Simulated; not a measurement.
# Ni2F4, r2SCAN +U: a self-consistent calculation at fixed positions

Program: an electronic-structure code (development build), plane waves with its own PAW datasets. The cell is a slab in vacuum. It was generated, and needn't be a real material.

## Input

Lengths are in Å, energies in eV and positions fractional. Keys for the starting density, mixing and convergence are left out.

```yaml
crystal:
  lattice:
    - [9.266526, 0.0, 0.0]
    - [-0.186424, 4.737612, 0.0]
    - [0.0, 0.0, 9.599668]
  atoms:
    - { symbol: Ni, position: [0.591587, 0.021851, 0.115451] }
    - { symbol: Ni, position: [0.325379, 0.513794, 0.043017] }
    - { symbol: F, position: [0.921859, 0.309297, 0.014659] }
    - { symbol: F, position: [0.178271, 0.233918, 0.108394] }
    - { symbol: F, position: [0.726048, 0.696951, 0.099699] }
    - { symbol: F, position: [0.460151, 0.787327, 0.01057] }
kpoints:
  mp_grid: { grid: [2, 4, 1], shift: [0.5, 0.5, 0.0] }
magnetization:
  spin_polarized: false
scf:
  occupations: { method: fermi_dirac, width: 0.0654 }
  lower_state_search: "off"
hamiltonian:
  pseudopotentials: { kind: paw }
  xc: r2scan
  hubbard:
    projectors: all-electron-ortho-atomic
    sites: [{ species: Ni, l: d, u_eff: 6.49 }]
basis:
  ecutwfc: 500
```

## Result

- Free energy: -14914.4846 eV per cell, -2485.7474 eV per atom (its zero depends on the PAW datasets)
- Energy extrapolated to zero smearing: -14914.4122 eV per cell
- Valence electrons: 64
- k-points at the start of the run: 4
- Spin: not polarised

Electrons near each atom are the smooth valence density's integral over a sphere (radii in Å: Ni 1.38, F 0.96). The spheres may overlap, only waves up to 11 Å⁻¹ are summed, and the values aren't ionic charges.

| Atom | Electrons |
|---|---|
| Ni 1 | 16.95 |
| Ni 2 | 17.28 |
| F 3 | 6.43 |
| F 4 | 6.61 |
| F 5 | 6.57 |
| F 6 | 6.76 |

Eigenvalues of the Hubbard occupation matrices (for one spin):

- Ni 1 3d: 0.29 0.99 1.00 1.00 1.00
- Ni 2 3d: 0.26 1.00 1.00 1.00 1.00

Long-wave Fourier components of the smooth valence density, as its integral over the cell times exp(-iG·r), in electrons:

| h k l | d, Å | Re | Im |
|---|---|---|---|
| 0 0 1 | 9.600 | 54.3 | -25.5 |
| 1 0 0 | 9.259 | -20.3 | -3.63 |
| 1 0 1 | 6.664 | -14.4 | 4.56 |
| 1 0 -1 | 6.664 | -18.8 | -14.8 |
| 0 0 2 | 4.800 | 31.4 | -38.1 |
| 0 1 0 | 4.738 | -2.37 | -0.73 |
| 2 0 0 | 4.630 | -3.65 | -0.08 |
| 1 -1 0 | 4.287 | -3.34 | 31.2 |
| 1 0 2 | 4.261 | -6.02 | 5.84 |
| 1 0 -2 | 4.261 | -9.69 | -22.6 |
| 0 1 1 | 4.248 | -6.77 | -4.95 |
| 0 1 -1 | 4.248 | -3.71 | 4.95 |
| 2 0 1 | 4.170 | -12.1 | 7.91 |
| 2 0 -1 | 4.170 | 6.53 | 0.75 |

This state isn't known to be the ground state.
